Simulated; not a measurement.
# C8Mg2, r2SCAN: a self-consistent calculation at fixed positions

Program: an electronic-structure code (development build), plane waves with its own PAW datasets. The cell is a known structure type with other elements put in, at an estimated volume. It was generated, and needn't be a real material.

## Input

Lengths are in Å, energies in eV and positions fractional. Keys for the starting density, mixing and convergence are left out.

```yaml
crystal:
  lattice:
    - [4.112332, 0.0, 0.0]
    - [0.0, 4.065165, 0.0]
    - [-0.90592, 0.0, 5.948012]
  atoms:
    - { symbol: C, position: [0.7481, 0.2928, 0.7461] }
    - { symbol: C, position: [0.2519, 0.7928, 0.7539] }
    - { symbol: C, position: [0.2519, 0.7072, 0.2539] }
    - { symbol: C, position: [0.7481, 0.2072, 0.2461] }
    - { symbol: C, position: [0.6036, 0.8904, 0.4013] }
    - { symbol: C, position: [0.3964, 0.3904, 0.0987] }
    - { symbol: C, position: [0.3964, 0.1096, 0.5987] }
    - { symbol: C, position: [0.6036, 0.6096, 0.9013] }
    - { symbol: Mg, position: [0.0, 0.0, 0.0] }
    - { symbol: Mg, position: [0.0, 0.5, 0.5] }
kpoints:
  mp_grid: { grid: [5, 5, 3], shift: [0.5, 0.0, 0.0] }
magnetization:
  spin_polarized: false
scf:
  occupations: { method: fermi_dirac }
  lower_state_search: "off"
hamiltonian:
  pseudopotentials: { kind: paw }
  xc: r2scan
basis:
  ecutwfc: 500
```

## Result

- Free energy: -5845.6250 eV per cell, -584.5625 eV per atom (its zero depends on the PAW datasets)
- Energy extrapolated to zero smearing: -5845.5458 eV per cell
- Valence electrons: 52
- k-points at the start of the run: 24
- Spin: not polarised

Electrons near each atom are the smooth valence density's integral over a sphere (radii in Å: C 1.06, Mg 1.40). The spheres may overlap, only waves up to 11 Å⁻¹ are summed, and the values aren't ionic charges.

| Atom | Electrons |
|---|---|
| C 1 | 3.64 |
| C 2 | 3.64 |
| C 3 | 3.64 |
| C 4 | 3.64 |
| C 5 | 3.64 |
| C 6 | 3.64 |
| C 7 | 3.64 |
| C 8 | 3.64 |
| Mg 9 | 9.71 |
| Mg 10 | 9.71 |

Long-wave Fourier components of the smooth valence density, as its integral over the cell times exp(-iG·r), in electrons:

| h k l | d, Å | Re | Im |
|---|---|---|---|
| 1 0 0 | 4.065 | 6.93 | 0.00 |
| 0 1 1 | 3.356 | 8.73 | 0.00 |
| 0 1 -1 | 3.356 | 8.73 | 0.00 |
| 0 0 2 | 2.974 | 8.02 | 0.00 |
| 1 1 0 | 2.875 | 4.93 | 0.00 |
| 1 -1 0 | 2.875 | -4.93 | 0.00 |
| 1 1 -1 | 2.703 | 13.3 | 0.00 |
| 1 -1 -1 | 2.703 | 13.3 | 0.00 |
| 1 0 -2 | 2.594 | 15.1 | 0.00 |
| 1 1 1 | 2.487 | 20.2 | 0.00 |
| 1 -1 1 | 2.487 | 20.2 | 0.00 |
| 0 1 2 | 2.400 | -4.32 | 0.00 |
| 0 1 -2 | 2.400 | 4.32 | 0.00 |
| 1 0 2 | 2.245 | 7.54 | 0.00 |

This state isn't known to be the ground state.
